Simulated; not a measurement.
# Hf, revPBE0: a self-consistent calculation at fixed positions

Program: an electronic-structure code (development build), plane waves with its own PAW datasets. The system is an isolated atom, molecule or cluster in a periodic box.

## Input

Lengths are in Å, energies in eV and positions fractional. Keys for the starting density, mixing and convergence are left out.

```yaml
crystal:
  lattice:
    - [10.909868, 0.0, 0.0]
    - [0.0, 10.909868, 0.0]
    - [0.0, 0.0, 10.909868]
  atoms:
    - { symbol: Hf, position: [0.5, 0.5, 0.5], spin: 2.0 }
kpoints:
  mp_grid: { grid: [1, 1, 1], shift: [0, 0, 0] }
magnetization:
  spin_polarized: true
scf:
  occupations: { method: fermi_dirac }
hamiltonian:
  pseudopotentials: { kind: paw }
  xc: revpbe0
basis:
  ecutwfc: 420
```

## Result

- Free energy: -15720.0983 eV per cell, -15720.0983 eV per atom (its zero depends on the PAW datasets)
- Energy extrapolated to zero smearing: -15720.0983 eV per cell
- Valence electrons: 26
- k-points at the start of the run: 1
- Spin: collinear
- Total spin moment of the cell: about 2.0 μB

Electrons near each atom are the smooth valence density's integral over a sphere (radii in Å: Hf 1.40). The spheres may overlap, only waves up to 11 Å⁻¹ are summed, and the values aren't ionic charges. The spin moments are the program's own, from other spheres that don't overlap.

| Atom | Electrons | Spin moment, μB |
|---|---|---|
| Hf 1 | 23.69 | 2.00 |

Long-wave Fourier components of the smooth valence density, as its integral over the cell times exp(-iG·r), in electrons:

| h k l | d, Å | Re | Im |
|---|---|---|---|
| 0 0 1 | 10.910 | -25.0 | 0.00 |
| 0 1 0 | 10.910 | -25.0 | 0.00 |
| 1 0 0 | 10.910 | -25.0 | 0.00 |
| 0 1 1 | 7.714 | 24.0 | 0.00 |
| 0 1 -1 | 7.714 | 24.0 | 0.00 |
| 1 0 1 | 7.714 | 24.0 | 0.00 |
| 1 0 -1 | 7.714 | 24.0 | 0.00 |
| 1 1 0 | 7.714 | 24.0 | 0.00 |
| 1 -1 0 | 7.714 | 24.0 | 0.00 |
| 1 1 1 | 6.299 | -23.2 | 0.00 |
| 1 1 -1 | 6.299 | -23.2 | 0.00 |
| 1 -1 1 | 6.299 | -23.2 | 0.00 |
| 1 -1 -1 | 6.299 | -23.2 | 0.00 |
| 0 0 2 | 5.455 | 22.4 | 0.00 |

This state isn't known to be the ground state.
